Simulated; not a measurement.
# O4C4H2Li2B, PBE: a self-consistent calculation at fixed positions

Program: an electronic-structure code (development build), plane waves with its own PAW datasets. The cell is a crystal's, with a point defect. It was generated, and needn't be a real material.

## Input

Lengths are in Å, energies in eV and positions fractional. Keys for the starting density, mixing and convergence are left out.

```yaml
crystal:
  lattice:
    - [3.370082, -0.000735, 0.000922]
    - [0.975524, 4.87158, -0.003857]
    - [0.44648, 1.661916, 7.334208]
  atoms:
    - { symbol: O, position: [0.887417, 0.823489, 0.714402] }
    - { symbol: O, position: [0.104153, 0.186138, 0.275446] }
    - { symbol: O, position: [0.585315, 0.276204, 0.652617] }
    - { symbol: O, position: [0.403609, 0.729608, 0.355139] }
    - { symbol: C, position: [0.777891, 0.064596, 0.75099] }
    - { symbol: C, position: [0.205152, 0.937013, 0.254566] }
    - { symbol: C, position: [0.921881, 0.102929, 0.928023] }
    - { symbol: C, position: [0.072405, 0.892423, 0.070598] }
    - { symbol: H, position: [0.85199, 0.318901, 0.947112] }
    - { symbol: H, position: [0.14833, 0.67332, 0.054093] }
    - { symbol: Li, position: [0.450742, 0.680403, 0.618191] }
    - { symbol: Li, position: [0.541363, 0.317504, 0.377548] }
    - { symbol: B, position: [0.318181, 0.428066, 0.000935] }
kpoints:
  mp_grid: { grid: [5, 4, 3], shift: [0.0, 0.5, 0.0] }
magnetization:
  spin_polarized: false
scf:
  occupations: { method: fermi_dirac }
  lower_state_search: "off"
hamiltonian:
  pseudopotentials: { kind: paw }
  xc: pbe
basis:
  ecutwfc: 420
```

## Result

- Free energy: -3866.1214 eV per cell, -297.3940 eV per atom (its zero depends on the PAW datasets)
- Energy extrapolated to zero smearing: -3866.0631 eV per cell
- Valence electrons: 51
- k-points at the start of the run: 30
- Spin: not polarised

Electrons near each atom are the smooth valence density's integral over a sphere (radii in Å: O 0.95, C 1.06, H 0.66, Li 1.40, B 1.15). The spheres may overlap, only waves up to 11 Å⁻¹ are summed, and the values aren't ionic charges.

| Atom | Electrons |
|---|---|
| O 1 | 5.96 |
| O 2 | 5.98 |
| O 3 | 6.04 |
| O 4 | 6.03 |
| C 5 | 5.72 |
| C 6 | 5.69 |
| C 7 | 4.60 |
| C 8 | 4.53 |
| H 9 | 0.88 |
| H 10 | 0.95 |
| Li 11 | 3.47 |
| Li 12 | 3.29 |
| B 13 | 2.26 |

Long-wave Fourier components of the smooth valence density, as its integral over the cell times exp(-iG·r), in electrons:

| h k l | d, Å | Re | Im |
|---|---|---|---|
| 0 0 1 | 7.335 | -2.06 | 0.09 |
| 0 1 0 | 4.752 | 8.95 | -0.92 |
| 0 1 1 | 4.462 | 4.05 | -1.23 |
| 0 0 2 | 3.668 | -10.5 | -0.29 |
| 0 1 -1 | 3.639 | 2.79 | -1.28 |
| 1 0 0 | 3.304 | 1.45 | -1.26 |
| 0 1 2 | 3.273 | -5.56 | 0.31 |
| 1 0 1 | 3.030 | -4.29 | -1.44 |
| 1 0 -1 | 2.995 | 23.7 | -0.22 |
| 1 1 0 | 2.989 | 13.8 | 1.68 |
| 1 1 1 | 2.928 | -14.6 | 1.07 |
| 0 1 -2 | 2.636 | -6.21 | 0.34 |
| 1 1 -1 | 2.631 | 12.7 | 0.96 |
| 1 1 2 | 2.512 | 8.23 | 0.92 |

This state isn't known to be the ground state.
